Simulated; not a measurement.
# Ca6N2P2, PBE: a self-consistent calculation at fixed positions

Program: an electronic-structure code (development build), plane waves with its own PAW datasets. The cell is disordered. It was generated, and needn't be a real material.

## Input

Lengths are in Å, energies in eV and positions fractional. Keys for the starting density, mixing and convergence are left out.

```yaml
crystal:
  lattice:
    - [7.538239, 1.598726, -0.546923]
    - [-0.068725, 4.697552, -0.535207]
    - [-1.236679, 0.790254, 6.514324]
  atoms:
    - { symbol: Ca, position: [0.93164, 0.303579, 0.346391] }
    - { symbol: Ca, position: [0.556903, 0.337989, 0.062784] }
    - { symbol: Ca, position: [0.814263, 0.771689, 0.96346] }
    - { symbol: Ca, position: [0.261109, 0.554582, 0.293719] }
    - { symbol: Ca, position: [0.650277, 0.346735, 0.628823] }
    - { symbol: Ca, position: [0.208855, 0.652323, 0.741377] }
    - { symbol: "N", position: [0.863424, 0.805602, 0.509483] }
    - { symbol: "N", position: [0.282082, 0.10844, 0.594249] }
    - { symbol: P, position: [0.028492, 0.209641, 0.747181] }
    - { symbol: P, position: [0.114708, 0.057513, 0.073685] }
kpoints:
  mp_grid: { grid: [3, 4, 3], shift: [0.5, 0.0, 0.0] }
magnetization:
  spin_polarized: false
scf:
  occupations: { method: fermi_dirac }
  lower_state_search: "off"
hamiltonian:
  pseudopotentials: { kind: paw }
  xc: pbe
basis:
  ecutwfc: 420
```

## Result

- Free energy: -13177.1522 eV per cell, -1317.7152 eV per atom (its zero depends on the PAW datasets)
- Energy extrapolated to zero smearing: -13177.0328 eV per cell
- Valence electrons: 80
- k-points at the start of the run: 19
- Spin: not polarised

Electrons near each atom are the smooth valence density's integral over a sphere (radii in Å: Ca 1.40, N 1.02, P 1.39). The spheres may overlap, only waves up to 11 Å⁻¹ are summed, and the values aren't ionic charges.

| Atom | Electrons |
|---|---|
| Ca 1 | 8.65 |
| Ca 2 | 8.55 |
| Ca 3 | 8.50 |
| Ca 4 | 8.54 |
| Ca 5 | 8.50 |
| Ca 6 | 8.59 |
| N 7 | 4.40 |
| N 8 | 4.42 |
| P 9 | 4.62 |
| P 10 | 4.63 |

Long-wave Fourier components of the smooth valence density, as its integral over the cell times exp(-iG·r), in electrons:

| h k l | d, Å | Re | Im |
|---|---|---|---|
| 1 0 0 | 7.364 | 9.36 | 0.05 |
| 0 0 1 | 6.495 | -2.49 | 3.30 |
| 1 0 -1 | 5.551 | -3.88 | 5.10 |
| 0 1 0 | 4.626 | -11.9 | -6.44 |
| 1 0 1 | 4.392 | -4.76 | 2.50 |
| 1 1 0 | 4.343 | 11.2 | 8.15 |
| 0 1 1 | 3.874 | -3.11 | 9.31 |
| 1 1 -1 | 3.757 | 0.51 | 4.79 |
| 2 0 0 | 3.682 | -11.0 | -1.05 |
| 0 1 -1 | 3.670 | 6.27 | 1.07 |
| 1 -1 0 | 3.596 | 1.81 | -4.45 |
| 2 0 -1 | 3.579 | -3.42 | 1.72 |
| 1 1 1 | 3.479 | -1.96 | 5.55 |
| 1 -1 -1 | 3.380 | -0.78 | -3.71 |

This state isn't known to be the ground state.
